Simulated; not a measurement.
# Zn4La2, PBEsol: a self-consistent calculation at fixed positions

Program: an electronic-structure code (development build), plane waves with its own PAW datasets. The cell is a known structure type with other elements put in, at an estimated volume. It was generated, and needn't be a real material.

## Input

Lengths are in Å, energies in eV and positions fractional. Keys for the starting density, mixing and convergence are left out.

```yaml
crystal:
  lattice:
    - [-2.332471, 3.656291, 3.997243]
    - [4.664941, 0.0, 0.0]
    - [2.332471, 3.656291, -3.997243]
  atoms:
    - { symbol: Zn, position: [0.205, 0.167, 0.871] }
    - { symbol: Zn, position: [0.629, 0.167, 0.295] }
    - { symbol: Zn, position: [0.795, 0.833, 0.129] }
    - { symbol: Zn, position: [0.371, 0.833, 0.705] }
    - { symbol: La, position: [0.81, 0.56, 0.69] }
    - { symbol: La, position: [0.19, 0.44, 0.31] }
kpoints:
  mp_grid: { grid: [4, 5, 4], shift: [0.5, 0.5, 0.5] }
magnetization:
  spin_polarized: false
scf:
  occupations: { method: fermi_dirac }
  lower_state_search: "off"
hamiltonian:
  pseudopotentials: { kind: paw }
  xc: pbesol
basis:
  ecutwfc: 420
```

## Result

- Free energy: -25447.8231 eV per cell, -4241.3039 eV per atom (its zero depends on the PAW datasets)
- Energy extrapolated to zero smearing: -25447.7309 eV per cell
- Valence electrons: 70
- k-points at the start of the run: 26
- Spin: not polarised

Electrons near each atom are the smooth valence density's integral over a sphere (radii in Å: Zn 1.40, La 1.40). The spheres may overlap, only waves up to 11 Å⁻¹ are summed, and the values aren't ionic charges.

| Atom | Electrons |
|---|---|
| Zn 1 | 11.26 |
| Zn 2 | 11.26 |
| Zn 3 | 11.26 |
| Zn 4 | 11.26 |
| La 5 | 8.21 |
| La 6 | 8.21 |

Long-wave Fourier components of the smooth valence density, as its integral over the cell times exp(-iG·r), in electrons:

| h k l | d, Å | Re | Im |
|---|---|---|---|
| 0 0 1 | 5.396 | 2.99 | 0.00 |
| 1 0 0 | 5.396 | -2.99 | 0.00 |
| 0 1 0 | 4.029 | 8.24 | 0.00 |
| 1 -1 -1 | 4.029 | 8.24 | 0.00 |
| 1 0 -1 | 3.997 | -10.9 | 0.00 |
| 1 0 1 | 3.656 | 22.5 | 0.00 |
| 0 1 -1 | 2.803 | 11.4 | 0.00 |
| 1 1 0 | 2.803 | -11.4 | 0.00 |
| 1 -1 -2 | 2.803 | 11.4 | 0.00 |
| 2 -1 -1 | 2.803 | -11.4 | 0.00 |
| 0 1 2 | 2.708 | 20.1 | 0.00 |
| 1 1 1 | 2.708 | 20.1 | 0.00 |
| 1 -1 1 | 2.708 | 20.1 | 0.00 |
| 2 -1 0 | 2.708 | 20.1 | 0.00 |

This state isn't known to be the ground state.
